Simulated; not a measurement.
# Te2Cs4O6, PBEsol: a self-consistent calculation at fixed positions

Program: an electronic-structure code (development build), plane waves with its own PAW datasets. The cell is a known structure type with other elements put in, at an estimated volume. It was generated, and needn't be a real material.

## Input

Lengths are in Å, energies in eV and positions fractional. Keys for the starting density, mixing and convergence are left out.

```yaml
crystal:
  lattice:
    - [0.0, 6.59529, 0.0]
    - [5.719989, -3.297645, 0.0]
    - [0.0, 0.0, -7.623259]
  atoms:
    - { symbol: Te, position: [0.34, 0.68, 0.648] }
    - { symbol: Te, position: [0.66, 0.32, 0.352] }
    - { symbol: Cs, position: [0.666, 0.332, 0.875] }
    - { symbol: Cs, position: [0.334, 0.668, 0.125] }
    - { symbol: O, position: [0.766, 0.532, 0.546] }
    - { symbol: O, position: [0.234, 0.468, 0.454] }
    - { symbol: Cs, position: [0.0, 0.0, 0.5] }
    - { symbol: Cs, position: [0.0, 0.0, 0.0] }
    - { symbol: O, position: [0.19, 0.81, 0.781] }
    - { symbol: O, position: [0.38, 0.19, 0.219] }
    - { symbol: O, position: [0.81, 0.19, 0.219] }
    - { symbol: O, position: [0.62, 0.81, 0.781] }
kpoints:
  mp_grid: { grid: [3, 3, 3], shift: [0.0, 0.5, 0.5] }
magnetization:
  spin_polarized: false
scf:
  occupations: { method: gaussian, width: 0.1784 }
  lower_state_search: "off"
hamiltonian:
  pseudopotentials: { kind: paw }
  xc: pbesol
basis:
  ecutwfc: 420
```

## Result

- Free energy: -39507.5464 eV per cell, -3292.2955 eV per atom (its zero depends on the PAW datasets)
- Energy extrapolated to zero smearing: -39507.4696 eV per cell
- Valence electrons: 104
- k-points at the start of the run: 10
- Spin: not polarised

Electrons near each atom are the smooth valence density's integral over a sphere (radii in Å: Te 1.40, Cs 1.40, O 0.95). The spheres may overlap, only waves up to 11 Å⁻¹ are summed, and the values aren't ionic charges.

| Atom | Electrons |
|---|---|
| Te 1 | 14.70 |
| Te 2 | 14.70 |
| Cs 3 | 6.71 |
| Cs 4 | 6.71 |
| O 5 | 5.59 |
| O 6 | 5.59 |
| Cs 7 | 6.74 |
| Cs 8 | 6.74 |
| O 9 | 5.63 |
| O 10 | 5.63 |
| O 11 | 5.63 |
| O 12 | 5.63 |

Long-wave Fourier components of the smooth valence density, as the integral over the cell of the density times exp(-iG·r), in electrons:

| h k l | d, Å | Re | Im |
|---|---|---|---|
| 0 0 1 | 7.623 | -13.5 | 0.00 |
| 0 1 0 | 5.720 | -7.43 | 0.00 |
| 1 0 0 | 5.714 | -10.8 | 0.00 |
| 1 -1 0 | 5.714 | -10.8 | 0.00 |
| 0 1 1 | 4.575 | -17.4 | 0.00 |
| 0 1 -1 | 4.575 | 45.8 | 0.00 |
| 1 0 1 | 4.572 | 11.3 | 0.00 |
| 1 0 -1 | 4.572 | -7.21 | 0.00 |
| 1 -1 1 | 4.572 | -7.21 | 0.00 |
| 1 -1 -1 | 4.572 | 11.3 | 0.00 |
| 0 0 2 | 3.812 | -7.68 | 0.00 |
| 1 1 0 | 3.301 | 32.1 | 0.00 |
| 1 -2 0 | 3.301 | 32.1 | 0.00 |
| 2 -1 0 | 3.298 | 26.5 | 0.00 |

This state isn't known to be the ground state.
